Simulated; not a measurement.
# In4O6, r2SCAN: a self-consistent calculation at fixed positions

Program: an electronic-structure code (development build), plane waves with its own PAW datasets. The cell is strained, with displaced atoms. It was generated, and needn't be a real material.

## Input

Lengths are in Å, energies in eV and positions fractional. Keys for the starting density, mixing and convergence are left out.

```yaml
crystal:
  lattice:
    - [2.671951, 4.781969, 0.17739]
    - [-2.445815, 4.651409, 0.054955]
    - [0.032545, -3.026214, 4.640159]
  atoms:
    - { symbol: In, position: [0.350875, 0.357383, 0.083497] }
    - { symbol: In, position: [0.140308, 0.144014, 0.408577] }
    - { symbol: In, position: [0.642843, 0.624421, 0.913453] }
    - { symbol: In, position: [0.863275, 0.847178, 0.5637] }
    - { symbol: O, position: [0.557772, 0.933421, 0.743513] }
    - { symbol: O, position: [0.266376, 0.557842, 0.761296] }
    - { symbol: O, position: [0.920621, 0.255162, 0.738092] }
    - { symbol: O, position: [0.440185, 0.060549, 0.239886] }
    - { symbol: O, position: [0.705376, 0.466669, 0.239906] }
    - { symbol: O, position: [0.03142, 0.725428, 0.22913] }
kpoints:
  mp_grid: { grid: [4, 4, 4], shift: [0.0, 0.0, 0.0] }
magnetization:
  spin_polarized: false
scf:
  occupations: { method: tetrahedron }
  lower_state_search: "off"
hamiltonian:
  pseudopotentials: { kind: paw }
  xc: r2scan
basis:
  ecutwfc: 500
```

## Result

- Free energy: -25858.3407 eV per cell, -2585.8341 eV per atom (its zero depends on the PAW datasets)
- Valence electrons: 88
- k-points at the start of the run: 36
- Spin: not polarised

Electrons near each atom are the smooth valence density's integral over a sphere (radii in Å: In 1.40, O 0.95). The spheres may overlap, only waves up to 11 Å⁻¹ are summed, and the values aren't ionic charges.

| Atom | Electrons |
|---|---|
| In 1 | 12.32 |
| In 2 | 11.64 |
| In 3 | 12.38 |
| In 4 | 11.93 |
| O 5 | 5.82 |
| O 6 | 5.81 |
| O 7 | 5.89 |
| O 8 | 5.91 |
| O 9 | 5.81 |
| O 10 | 5.87 |

Long-wave Fourier components of the smooth valence density, as its integral over the cell times exp(-iG·r), in electrons:

| h k l | d, Å | Re | Im |
|---|---|---|---|
| 0 0 1 | 4.710 | 0.80 | -1.26 |
| 1 0 0 | 4.444 | -1.40 | 0.94 |
| 1 1 -1 | 4.404 | -0.88 | -2.72 |
| 0 1 0 | 4.185 | -2.73 | 0.51 |
| 1 1 0 | 4.007 | -10.7 | 0.03 |
| 0 1 -1 | 3.765 | -10.0 | 0.10 |
| 1 0 -1 | 3.738 | -8.60 | -0.59 |
| 1 0 1 | 2.888 | -24.4 | -1.60 |
| 1 1 -2 | 2.763 | -23.2 | 0.54 |
| 0 1 1 | 2.734 | -23.5 | -0.92 |
| 2 1 -1 | 2.733 | 13.3 | -2.15 |
| 1 2 -1 | 2.619 | 15.1 | 1.24 |
| 1 -1 0 | 2.555 | 15.9 | -1.37 |
| 1 1 1 | 2.476 | 1.86 | 2.39 |

This state isn't known to be the ground state.
